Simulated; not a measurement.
# Ge8Pr8Mg4As, PBE: a self-consistent calculation at fixed positions

Program: an electronic-structure code (development build), plane waves with its own PAW datasets. The cell is a crystal's, with a point defect. It was generated, and needn't be a real material.

## Input

Lengths are in Å, energies in eV and positions fractional. Keys for the starting density, mixing and convergence are left out.

```yaml
crystal:
  lattice:
    - [7.722758, -0.003531, 0.002781]
    - [-0.001891, 7.710633, 4.547131]
    - [0.00517, -7.710891, 4.547568]
  atoms:
    - { symbol: Ge, position: [0.364451, 0.933904, 0.046073] }
    - { symbol: Ge, position: [0.378465, 0.443919, 0.552926] }
    - { symbol: Ge, position: [0.127198, 0.701892, 0.310462] }
    - { symbol: Ge, position: [0.12457, 0.165827, 0.792831] }
    - { symbol: Ge, position: [0.592495, 0.560676, 0.414059] }
    - { symbol: Ge, position: [0.625125, 0.036789, 0.898404] }
    - { symbol: Ge, position: [0.867137, 0.815507, 0.174733] }
    - { symbol: Ge, position: [0.9059, 0.355235, 0.713507] }
    - { symbol: Pr, position: [0.167377, 0.081622, 0.38292] }
    - { symbol: Pr, position: [0.159319, 0.633728, 0.926611] }
    - { symbol: Pr, position: [0.323602, 0.319867, 0.138949] }
    - { symbol: Pr, position: [0.336557, 0.867888, 0.687243] }
    - { symbol: Pr, position: [0.797862, 0.399101, 0.092475] }
    - { symbol: Pr, position: [0.83174, 0.923797, 0.607776] }
    - { symbol: Pr, position: [0.664858, 0.148619, 0.339295] }
    - { symbol: Pr, position: [0.692246, 0.643995, 0.827867] }
    - { symbol: Mg, position: [0.988986, 0.979484, 0.01703] }
    - { symbol: Mg, position: [0.992267, 0.476068, 0.458011] }
    - { symbol: Mg, position: [0.512846, 0.719721, 0.224638] }
    - { symbol: Mg, position: [0.533517, 0.261136, 0.793855] }
    - { symbol: As, position: [0.020222, 0.737326, 0.677446] }
kpoints:
  mp_grid: { grid: [3, 3, 3], shift: [0.5, 0.5, 0.5] }
magnetization:
  spin_polarized: false
scf:
  occupations: { method: fermi_dirac }
  lower_state_search: "off"
hamiltonian:
  pseudopotentials: { kind: paw }
  xc: pbe
basis:
  ecutwfc: 420
```

## Result

- Free energy: -102394.4822 eV per cell, -4875.9277 eV per atom (its zero depends on the PAW datasets)
- Energy extrapolated to zero smearing: -102392.6305 eV per cell
- Valence electrons: 271
- k-points at the start of the run: 14
- Spin: not polarised

Electrons near each atom are the smooth valence density's integral over a sphere (radii in Å: Ge 1.40, Pr 1.40, Mg 1.40, As 1.40). The spheres may overlap, only waves up to 11 Å⁻¹ are summed, and the values aren't ionic charges.

| Atom | Electrons |
|---|---|
| Ge 1 | 12.98 |
| Ge 2 | 12.81 |
| Ge 3 | 12.80 |
| Ge 4 | 12.89 |
| Ge 5 | 12.94 |
| Ge 6 | 13.06 |
| Ge 7 | 12.98 |
| Ge 8 | 12.91 |
| Pr 9 | 10.37 |
| Pr 10 | 10.44 |
| Pr 11 | 10.38 |
| Pr 12 | 10.48 |
| Pr 13 | 10.38 |
| Pr 14 | 10.55 |
| Pr 15 | 10.34 |
| Pr 16 | 10.40 |
| Mg 17 | 8.98 |
| Mg 18 | 9.14 |
| Mg 19 | 8.85 |
| Mg 20 | 8.89 |
| As 21 | 14.56 |

Long-wave Fourier components of the smooth valence density, as the integral over the cell of the density times exp(-iG·r), in electrons:

| h k l | d, Å | Re | Im |
|---|---|---|---|
| 0 0 1 | 7.834 | 3.80 | 12.7 |
| 0 1 0 | 7.834 | 2.47 | 18.5 |
| 1 0 0 | 7.723 | 13.9 | -0.29 |
| 0 1 -1 | 7.711 | 16.7 | -6.21 |
| 1 0 1 | 5.503 | -7.77 | 14.8 |
| 1 1 0 | 5.500 | 4.88 | 9.50 |
| 1 -1 0 | 5.499 | -0.06 | -19.6 |
| 1 0 -1 | 5.497 | -4.69 | -8.84 |
| 1 -1 1 | 5.459 | -15.9 | -14.7 |
| 1 1 -1 | 5.454 | -16.3 | 1.82 |
| 0 1 1 | 4.547 | 44.3 | 4.45 |
| 0 1 -2 | 4.475 | -17.6 | -4.00 |
| 0 2 -1 | 4.475 | -1.33 | 7.75 |
| 1 1 1 | 3.920 | -7.75 | -11.0 |

This state isn't known to be the ground state. Spin polarisation was switched off, and a magnetic state may lie much lower.
